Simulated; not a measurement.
# Sm3Pt3Mg3, PBE: a self-consistent calculation at fixed positions

Program: an electronic-structure code (development build), plane waves with its own PAW datasets. The cell is strained, with displaced atoms. It was generated, and needn't be a real material.

## Input

Lengths are in Å, energies in eV and positions fractional. Keys for the starting density, mixing and convergence are left out.

```yaml
crystal:
  lattice:
    - [3.776016, 6.440953, -0.037794]
    - [-3.714224, 6.405277, -0.036069]
    - [-0.00095, -0.023492, 4.119953]
  atoms:
    - { symbol: Sm, position: [0.409086, 0.610488, 0.00047] }
    - { symbol: Sm, position: [0.609002, 0.014646, 0.030087] }
    - { symbol: Sm, position: [0.02534, 0.420868, 0.978161] }
    - { symbol: Pt, position: [0.02878, 0.942144, 0.964114] }
    - { symbol: Mg, position: [0.782422, 0.242147, 0.468677] }
    - { symbol: Mg, position: [0.235753, 0.974617, 0.47945] }
    - { symbol: Mg, position: [0.013523, 0.759156, 0.497145] }
    - { symbol: Pt, position: [0.316574, 0.319718, 0.429577] }
    - { symbol: Pt, position: [0.691869, 0.649806, 0.520457] }
kpoints:
  mp_grid: { grid: [3, 3, 5], shift: [0.5, 0.5, 0.5] }
magnetization:
  spin_polarized: false
scf:
  occupations: { method: fermi_dirac }
  lower_state_search: "off"
hamiltonian:
  pseudopotentials: { kind: paw }
  xc: pbe
basis:
  ecutwfc: 420
```

## Result

- Free energy: -68067.3609 eV per cell, -7563.0401 eV per atom (its zero depends on the PAW datasets)
- Energy extrapolated to zero smearing: -68066.1659 eV per cell
- Valence electrons: 132
- k-points at the start of the run: 23
- Spin: not polarised

Electrons near each atom are the smooth valence density's integral over a sphere (radii in Å: Sm 1.40, Pt 1.40, Mg 1.40). The spheres may overlap, only waves up to 11 Å⁻¹ are summed, and the values aren't ionic charges.

| Atom | Electrons |
|---|---|
| Sm 1 | 13.79 |
| Sm 2 | 13.74 |
| Sm 3 | 13.80 |
| Pt 4 | 17.20 |
| Mg 5 | 9.01 |
| Mg 6 | 9.16 |
| Mg 7 | 9.39 |
| Pt 8 | 17.04 |
| Pt 9 | 16.96 |

Long-wave Fourier components of the smooth valence density, as its integral over the cell times exp(-iG·r), in electrons:

| h k l | d, Å | Re | Im |
|---|---|---|---|
| 1 0 0 | 6.497 | 6.69 | -4.42 |
| 0 1 0 | 6.444 | -0.24 | 6.60 |
| 1 1 0 | 6.423 | -0.06 | 3.74 |
| 0 0 1 | 4.120 | -3.52 | -4.42 |
| 1 -1 0 | 3.745 | 14.4 | -1.37 |
| 2 1 0 | 3.733 | 16.6 | -3.30 |
| 1 2 0 | 3.702 | 24.0 | 20.8 |
| 1 0 -1 | 3.489 | 8.88 | -9.95 |
| 1 1 -1 | 3.486 | 3.63 | 3.68 |
| 0 1 -1 | 3.479 | 16.2 | 4.04 |
| 1 0 1 | 3.470 | 0.84 | 3.27 |
| 0 1 1 | 3.462 | 0.61 | 3.74 |
| 1 1 1 | 3.450 | 14.6 | 10.9 |
| 2 0 0 | 3.249 | 2.22 | -6.52 |

This state isn't known to be the ground state.
